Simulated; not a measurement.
# Ho2P2, PBE: a self-consistent calculation at fixed positions

Program: an electronic-structure code (development build), plane waves with its own PAW datasets. The cell is strained, with displaced atoms. It was generated, and needn't be a real material.

## Input

Lengths are in Å, energies in eV and positions fractional. Keys for the starting density, mixing and convergence are left out.

```yaml
crystal:
  lattice:
    - [-2.819181, 5.726474, 2.931065]
    - [2.674044, -0.040292, 2.866513]
    - [2.652345, 2.789116, -0.018593]
  atoms:
    - { symbol: Ho, position: [0.002651, 0.995461, 0.002875] }
    - { symbol: Ho, position: [0.490276, 0.494332, 0.012276] }
    - { symbol: P, position: [0.243131, 0.743544, 0.528064] }
    - { symbol: P, position: [0.780299, 0.246635, 0.503411] }
kpoints:
  mp_grid: { grid: [3, 5, 6], shift: [0.0, 0.5, 0.5] }
magnetization:
  spin_polarized: false
scf:
  occupations: { method: gaussian, width: 0.0154 }
  lower_state_search: "off"
hamiltonian:
  pseudopotentials: { kind: paw }
  xc: pbe
basis:
  ecutwfc: 420
```

## Result

- Free energy: -24149.5786 eV per cell, -6037.3947 eV per atom (its zero depends on the PAW datasets)
- Energy extrapolated to zero smearing: -24149.5734 eV per cell
- Valence electrons: 52
- k-points at the start of the run: 45
- Spin: not polarised

Electrons near each atom are the smooth valence density's integral over a sphere (radii in Å: Ho 1.40, P 1.39). The spheres may overlap, only waves up to 11 Å⁻¹ are summed, and the values aren't ionic charges.

| Atom | Electrons |
|---|---|
| Ho 1 | 19.08 |
| Ho 2 | 18.93 |
| P 3 | 4.64 |
| P 4 | 4.58 |

Long-wave Fourier components of the smooth valence density, as its integral over the cell times exp(-iG·r), in electrons:

| h k l | d, Å | Re | Im |
|---|---|---|---|
| 1 0 0 | 6.604 | 1.03 | -1.53 |
| 0 1 0 | 3.447 | -0.03 | -0.09 |
| 1 0 1 | 3.378 | -0.18 | -0.23 |
| 2 0 0 | 3.302 | 24.4 | 1.95 |
| 1 -1 0 | 3.252 | 24.3 | 0.19 |
| 0 1 1 | 3.244 | -0.29 | 0.76 |
| 0 0 1 | 3.216 | 24.1 | -0.93 |
| 1 1 1 | 3.187 | 24.1 | 0.80 |
| 1 1 0 | 2.892 | 29.7 | 1.28 |
| 2 0 1 | 2.835 | 29.1 | -0.88 |
| 1 -1 -1 | 2.698 | 27.7 | 0.92 |
| 2 1 1 | 2.601 | -0.38 | -1.17 |
| 2 -1 0 | 2.575 | -0.52 | -1.69 |
| 1 0 -1 | 2.568 | -0.36 | -1.66 |

This state isn't known to be the ground state.
